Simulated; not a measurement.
# Rb2WNaF6, a composed functional: a self-consistent calculation at fixed positions

Program: an electronic-structure code (development build), plane waves with its own PAW datasets. The cell is a known structure type with other elements put in, then strained and with its atoms displaced. It was generated, and needn't be a real material.

## Input

Lengths are in Å, energies in eV and positions fractional. Keys for the starting density, mixing and convergence are left out.

```yaml
crystal:
  lattice:
    - [0.01304, 4.305278, 4.286807]
    - [4.326531, 0.015382, 4.284464]
    - [4.32549, 4.301895, 0.016423]
  atoms:
    - { symbol: Rb, position: [0.259368, 0.227423, 0.277719] }
    - { symbol: Rb, position: [0.737117, 0.762392, 0.72918] }
    - { symbol: W, position: [0.973436, 0.993226, 0.032899] }
    - { symbol: Na, position: [0.499032, 0.499546, 0.497283] }
    - { symbol: F, position: [0.786936, 0.209304, 0.20456] }
    - { symbol: F, position: [0.255831, 0.761442, 0.196335] }
    - { symbol: F, position: [0.22824, 0.760984, 0.743312] }
    - { symbol: F, position: [0.77757, 0.218888, 0.737047] }
    - { symbol: F, position: [0.241914, 0.24399, 0.7515] }
    - { symbol: F, position: [0.773573, 0.761178, 0.263858] }
kpoints:
  mp_grid: { grid: [2, 2, 2], shift: [0, 0, 0] }
magnetization:
  spin_polarized: false
scf:
  occupations: { method: fermi_dirac }
hamiltonian:
  pseudopotentials: { kind: paw }
  xc: { exchange: pbesol, correlation: pbesol, exx: { coeff: 0.137 } }
basis:
  ecutwfc: 420
```

## Result

The hybrid ran on the mesh above. Its free energy and density were then corrected to a 4×4×4 mesh, by adding the change that a PBEsol run showed between the two meshes.

- Free energy: -23019.4138 eV per cell, -2301.9414 eV per atom (its zero depends on the PAW datasets)
- Valence electrons: 83
- k-points at the start of the run: 8
- Spin: not polarised

Electrons near each atom are the smooth valence density's integral over a sphere (radii in Å: Rb 1.40, W 1.40, Na 1.40, F 0.96). The spheres may overlap, only waves up to 11 Å⁻¹ are summed, and the values aren't ionic charges.

| Atom | Electrons |
|---|---|
| Rb 1 | 7.46 |
| Rb 2 | 7.47 |
| W 3 | 13.69 |
| Na 4 | 8.46 |
| F 5 | 6.95 |
| F 6 | 6.77 |
| F 7 | 6.71 |
| F 8 | 6.72 |
| F 9 | 6.71 |
| F 10 | 6.84 |

Long-wave Fourier components of the smooth valence density, as its integral over the cell times exp(-iG·r), in electrons:

| h k l | d, Å | Re | Im |
|---|---|---|---|
| 1 1 1 | 4.980 | 8.83 | 0.12 |
| 1 0 0 | 4.960 | 6.35 | 1.24 |
| 0 1 0 | 4.956 | 8.81 | 0.80 |
| 0 0 1 | 4.954 | 3.30 | -1.32 |
| 0 1 1 | 4.319 | 18.7 | -2.11 |
| 1 0 1 | 4.296 | 18.3 | -1.12 |
| 1 1 0 | 4.277 | 17.9 | 2.45 |
| 1 1 2 | 3.050 | 12.7 | -11.0 |
| 1 2 1 | 3.044 | 12.6 | 1.69 |
| 1 -1 0 | 3.042 | 12.6 | 3.74 |
| 2 1 1 | 3.038 | 11.6 | 4.55 |
| 1 0 -1 | 3.034 | 11.1 | 1.72 |
| 0 1 -1 | 3.025 | 11.3 | 2.61 |
| 1 2 2 | 2.607 | -1.05 | -3.39 |

This state isn't known to be the ground state.
